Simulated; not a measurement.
# H2Mn4O8, PBE +U: a self-consistent calculation at fixed positions

Program: an electronic-structure code (development build), plane waves with its own PAW datasets. The cell is a known structure type with other elements put in, at an estimated volume. It was generated, and needn't be a real material.

## Input

Lengths are in Å, energies in eV and positions fractional. Keys for the starting density, mixing and convergence are left out.

```yaml
crystal:
  lattice:
    - [0.0, 3.97054147, 3.97054147]
    - [3.97054147, 0.0, 3.97054147]
    - [3.97054147, 3.97054147, 0.0]
  atoms:
    - { symbol: H, position: [0.0, 0.0, 0.0] }
    - { symbol: H, position: [0.25, 0.25, 0.25] }
    - { symbol: Mn, position: [0.625, 0.625, 0.625] }
    - { symbol: Mn, position: [0.125, 0.625, 0.625] }
    - { symbol: Mn, position: [0.625, 0.625, 0.125] }
    - { symbol: Mn, position: [0.625, 0.125, 0.625] }
    - { symbol: O, position: [0.387, 0.387, 0.387] }
    - { symbol: O, position: [0.411, 0.863, 0.863] }
    - { symbol: O, position: [0.387, 0.387, 0.839] }
    - { symbol: O, position: [0.863, 0.411, 0.863] }
    - { symbol: O, position: [0.839, 0.387, 0.387] }
    - { symbol: O, position: [0.863, 0.863, 0.863] }
    - { symbol: O, position: [0.387, 0.839, 0.387] }
    - { symbol: O, position: [0.863, 0.863, 0.411] }
kpoints:
  mp_grid: { grid: [4, 4, 4], shift: [0.0, 0.0, 0.0] }
magnetization:
  spin_polarized: true
scf:
  occupations: { method: fermi_dirac }
hamiltonian:
  pseudopotentials: { kind: paw }
  xc: pbe
  hubbard:
    projectors: all-electron-ortho-atomic
    sites: [{ species: Mn, l: d, u: 6.37, j: 0.56 }]
basis:
  ecutwfc: 420
```

## Result

- Free energy: -20148.8842 eV per cell, -1439.2060 eV per atom (its zero depends on the PAW datasets)
- Energy extrapolated to zero smearing: -20148.8117 eV per cell
- Valence electrons: 110
- k-points at the start of the run: 8
- Spin: collinear
- Total spin moment of the cell: about 14.0 μB

Electrons near each atom are the smooth valence density's integral over a sphere (radii in Å: H 0.66, Mn 1.40, O 0.95). The spheres may overlap, only waves up to 11 Å⁻¹ are summed, and the values aren't ionic charges. The spin moments are the program's own, from other spheres that don't overlap.

| Atom | Electrons | Spin moment, μB |
|---|---|---|
| H 1 | 0.34 | 0.14 |
| H 2 | 0.34 | 0.14 |
| Mn 3 | 16.01 | 3.13 |
| Mn 4 | 16.01 | 3.13 |
| Mn 5 | 16.01 | 3.13 |
| Mn 6 | 16.01 | 3.13 |
| O 7 | 5.76 | -0.12 |
| O 8 | 5.76 | -0.12 |
| O 9 | 5.76 | -0.12 |
| O 10 | 5.76 | -0.12 |
| O 11 | 5.76 | -0.12 |
| O 12 | 5.76 | -0.12 |
| O 13 | 5.76 | -0.12 |
| O 14 | 5.76 | -0.12 |

Long-wave Fourier components of the smooth valence density, as its integral over the cell times exp(-iG·r), in electrons:

| h k l | d, Å | Re | Im |
|---|---|---|---|
| 0 0 1 | 4.585 | -20.1 | 20.1 |
| 0 1 0 | 4.585 | -20.1 | 20.1 |
| 1 0 0 | 4.585 | -20.1 | 20.1 |
| 1 1 1 | 4.585 | -20.1 | -20.1 |
| 1 2 1 | 2.808 | 1.71 | 0.00 |
| 2 1 1 | 2.808 | 1.71 | 0.00 |
| 0 1 -1 | 2.808 | 1.71 | 0.00 |
| 1 0 -1 | 2.808 | 1.71 | 0.00 |
| 1 1 2 | 2.808 | 1.71 | 0.00 |
| 1 -1 0 | 2.808 | 1.71 | 0.00 |
| 0 1 2 | 2.394 | 11.9 | 11.9 |
| 0 2 1 | 2.394 | 11.9 | 11.9 |
| 1 0 2 | 2.394 | 11.9 | 11.9 |
| 1 1 -1 | 2.394 | 11.9 | -11.9 |

This state isn't known to be the ground state.
